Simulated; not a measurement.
# O4ClBi2Dy, a composed functional +U: a self-consistent calculation at fixed positions

Program: an electronic-structure code (development build), plane waves with its own PAW datasets. The cell is a slab in vacuum. It was generated, and needn't be a real material.

## Input

Lengths are in Å, energies in eV and positions fractional. Keys for the starting density, mixing and convergence are left out.

```yaml
crystal:
  lattice:
    - [3.923805, 0.0, 0.0]
    - [-0.112845, 8.72635, 0.0]
    - [0.0, 0.0, 15.793019]
  atoms:
    - { symbol: O, position: [0.972387, 0.86078, 0.193267] }
    - { symbol: O, position: [0.52718, 0.842148, 0.080988] }
    - { symbol: O, position: [0.976754, 0.125396, 0.170946] }
    - { symbol: O, position: [0.502134, 0.175269, 0.060882] }
    - { symbol: Cl, position: [0.989025, 0.505681, 0.080368] }
    - { symbol: Bi, position: [0.539037, 0.722884, 0.171746] }
    - { symbol: Bi, position: [0.498203, 0.269938, 0.181865] }
    - { symbol: Dy, position: [0.990411, 0.987369, 0.059071], spin: 5.0 }
kpoints:
  mp_grid: { grid: [5, 2, 1], shift: [0.5, 0.0, 0.0] }
magnetization:
  spin_polarized: true
scf:
  occupations: { method: fermi_dirac, width: 0.0136 }
hamiltonian:
  pseudopotentials: { kind: paw }
  xc: { exchange: r2scan, correlation: pbe }
  hubbard: { projectors: atomic, sites: [{ species: Dy, l: f, u_eff: 3.56 }] }
basis:
  ecutwfc: 500
```

## Result

- Free energy: -38793.7613 eV per cell, -4849.2202 eV per atom (its zero depends on the PAW datasets)
- Energy extrapolated to zero smearing: -38793.7613 eV per cell
- Valence electrons: 81
- k-points at the start of the run: 6
- Spin: collinear
- Total spin moment of the cell: about 5.0 μB

Electrons near each atom are the smooth valence density's integral over a sphere (radii in Å: O 0.95, Cl 1.28, Bi 1.40, Dy 1.40). The spheres may overlap, only waves up to 11 Å⁻¹ are summed, and the values aren't ionic charges. The spin moments are the program's own, from other spheres that don't overlap.

| Atom | Electrons | Spin moment, μB |
|---|---|---|
| O 1 | 5.66 | -0.01 |
| O 2 | 5.96 | -0.01 |
| O 3 | 5.66 | -0.01 |
| O 4 | 5.65 | -0.01 |
| Cl 5 | 6.19 | 0.00 |
| Bi 6 | 13.27 | 0.00 |
| Bi 7 | 12.62 | 0.00 |
| Dy 8 | 17.71 | 4.91 |

Eigenvalues of the Hubbard occupation matrices (spin up; spin down):

- Dy 8 4f: 1.00 1.00 1.00 1.00 1.00 1.00 1.00; 0.01 0.01 0.01 0.01 0.04 1.00 1.00

Long-wave Fourier components of the smooth valence density, as its integral over the cell times exp(-iG·r), in electrons:

| h k l | d, Å | Re | Im |
|---|---|---|---|
| 0 0 1 | 15.793 | 52.8 | -52.5 |
| 0 1 0 | 8.726 | 21.6 | 1.62 |
| 0 0 2 | 7.896 | 0.44 | -56.8 |
| 0 1 1 | 7.638 | 19.1 | -8.74 |
| 0 1 -1 | 7.638 | 16.4 | 11.0 |
| 0 1 2 | 5.855 | 11.8 | -14.0 |
| 0 1 -2 | 5.855 | 7.82 | 13.8 |
| 0 0 3 | 5.264 | -23.1 | -23.7 |
| 0 1 3 | 4.508 | 5.56 | -14.2 |
| 0 1 -3 | 4.508 | 2.28 | 11.2 |
| 0 2 0 | 4.363 | -6.23 | 1.58 |
| 0 2 1 | 4.206 | 5.25 | 13.7 |
| 0 2 -1 | 4.206 | 3.36 | -12.0 |
| 0 0 4 | 3.948 | -9.22 | -0.09 |

This state isn't known to be the ground state. An open f shell has many self-consistent states, and a run often ends in a higher one.
